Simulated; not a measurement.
# Rb2B2H8, a composed functional: a self-consistent calculation at fixed positions

Program: an electronic-structure code (development build), plane waves with its own PAW datasets. The cell is strained, with displaced atoms. It was generated, and needn't be a real material.

## Input

Lengths are in Å, energies in eV and positions fractional. Keys for the starting density, mixing and convergence are left out.

```yaml
crystal:
  lattice:
    - [5.671397, 0.170932, -0.160993]
    - [0.170932, 5.603304, 0.077171]
    - [-0.117291, 0.056223, 3.920768]
  atoms:
    - { symbol: Rb, position: [0.228908, 0.263841, 0.308141] }
    - { symbol: Rb, position: [0.753097, 0.756493, 0.679778] }
    - { symbol: B, position: [0.232118, 0.767505, 0.027578] }
    - { symbol: B, position: [0.747062, 0.235803, 0.008855] }
    - { symbol: H, position: [0.416319, 0.749559, 0.194299] }
    - { symbol: H, position: [0.757002, 0.408337, 0.16149] }
    - { symbol: H, position: [0.07804, 0.753694, 0.18783] }
    - { symbol: H, position: [0.740535, 0.09221, 0.233557] }
    - { symbol: H, position: [0.930295, 0.247764, 0.829027] }
    - { symbol: H, position: [0.230603, 0.591372, 0.830526] }
    - { symbol: H, position: [0.563906, 0.224942, 0.851121] }
    - { symbol: H, position: [0.245389, 0.922239, 0.810099] }
kpoints:
  mp_grid: { grid: [3, 3, 5], shift: [0.5, 0.5, 0.0] }
magnetization:
  spin_polarized: false
scf:
  occupations: { method: fermi_dirac }
  lower_state_search: "off"
hamiltonian:
  pseudopotentials: { kind: paw }
  xc: { exchange: r2scan, correlation: pbe }
basis:
  ecutwfc: 500
```

## Result

- Free energy: -7001.2274 eV per cell, -583.4356 eV per atom (its zero depends on the PAW datasets)
- Energy extrapolated to zero smearing: -7001.2274 eV per cell
- Valence electrons: 32
- k-points at the start of the run: 23
- Spin: not polarised

Electrons near each atom are the smooth valence density's integral over a sphere (radii in Å: Rb 1.40, B 1.15, H 0.66). The spheres may overlap, only waves up to 11 Å⁻¹ are summed, and the values aren't ionic charges.

| Atom | Electrons |
|---|---|
| Rb 1 | 7.52 |
| Rb 2 | 7.50 |
| B 3 | 3.72 |
| B 4 | 3.69 |
| H 5 | 0.81 |
| H 6 | 0.85 |
| H 7 | 0.88 |
| H 8 | 0.83 |
| H 9 | 0.75 |
| H 10 | 0.77 |
| H 11 | 0.82 |
| H 12 | 0.80 |

Long-wave Fourier components of the smooth valence density, as its integral over the cell times exp(-iG·r), in electrons:

| h k l | d, Å | Re | Im |
|---|---|---|---|
| 1 0 0 | 5.656 | 1.41 | -0.08 |
| 0 1 0 | 5.594 | 0.39 | -0.06 |
| 1 1 0 | 4.106 | -4.09 | 0.42 |
| 0 0 1 | 3.914 | 2.49 | -0.80 |
| 1 -1 0 | 3.860 | 3.39 | 0.93 |
| 1 0 -1 | 3.312 | 7.12 | -0.06 |
| 0 1 1 | 3.255 | -6.93 | 0.03 |
| 0 1 -1 | 3.162 | 6.91 | -1.05 |
| 1 0 1 | 3.133 | -6.81 | -0.74 |
| 1 1 -1 | 2.863 | 7.00 | 0.56 |
| 1 -1 -1 | 2.837 | -7.56 | -1.26 |
| 2 0 0 | 2.828 | -11.3 | -1.38 |
| 1 1 1 | 2.804 | 6.26 | -0.42 |
| 0 2 0 | 2.797 | -11.5 | 0.76 |

This state isn't known to be the ground state.
